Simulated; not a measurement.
# OCH2, a composed functional: a self-consistent calculation at fixed positions

Program: an electronic-structure code (development build), plane waves with its own PAW datasets. The system is an isolated atom, molecule or cluster in a periodic box.

## Input

Lengths are in Å, energies in eV and positions fractional. Keys for the starting density, mixing and convergence are left out.

```yaml
crystal:
  lattice:
    - [10.734511, 0.0, 0.0]
    - [0.0, 11.000191, 0.0]
    - [0.0, 0.0, 10.237613]
  atoms:
    - { symbol: O, position: [0.515670463, 0.582035881, 0.476521736] }
    - { symbol: C, position: [0.501144693, 0.46182382, 0.497605036] }
    - { symbol: H, position: [0.428308794, 0.417964119, 0.449097393] }
    - { symbol: H, position: [0.571691206, 0.424878987, 0.550902607] }
kpoints:
  mp_grid: { grid: [1, 1, 1], shift: [0.0, 0.0, 0.0] }
magnetization:
  spin_polarized: false
scf:
  occupations: { method: fixed }
  lower_state_search: "off"
hamiltonian:
  pseudopotentials: { kind: paw }
  xc: { exchange: { slater: 0.33, b88: 0.67 }, correlation: lyp }
basis:
  ecutwfc: 420
```

## Result

- Free energy: -838.4291 eV per cell, -209.6073 eV per atom (its zero depends on the PAW datasets)
- Valence electrons: 12
- k-points at the start of the run: 1
- Spin: not polarised

Electrons near each atom are the smooth valence density's integral over a sphere (radii in Å: O 0.95, C 1.06, H 0.66). The spheres may overlap, only waves up to 11 Å⁻¹ are summed, and the values aren't ionic charges.

| Atom | Electrons |
|---|---|
| O 1 | 5.66 |
| C 2 | 4.62 |
| H 3 | 0.92 |
| H 4 | 0.96 |

Long-wave Fourier components of the smooth valence density, as its integral over the cell times exp(-iG·r), in electrons:

| h k l | d, Å | Re | Im |
|---|---|---|---|
| 0 1 0 | 11.000 | -10.5 | 1.35 |
| 1 0 0 | 10.735 | -11.4 | 0.63 |
| 0 0 1 | 10.238 | -11.4 | -0.96 |
| 1 1 0 | 7.683 | 9.63 | -1.91 |
| 1 -1 0 | 7.683 | 10.2 | 0.83 |
| 0 1 1 | 7.494 | 10.4 | -0.51 |
| 0 1 -1 | 7.494 | 9.52 | -2.12 |
| 1 0 1 | 7.409 | 10.6 | 0.32 |
| 1 0 -1 | 7.409 | 11.0 | -1.53 |
| 1 1 1 | 6.145 | -9.41 | 1.21 |
| 1 1 -1 | 6.145 | -8.87 | 2.50 |
| 1 -1 1 | 6.145 | -9.18 | -1.73 |
| 1 -1 -1 | 6.145 | -10.3 | 0.10 |
| 0 2 0 | 5.500 | 6.61 | -2.03 |

This state isn't known to be the ground state.
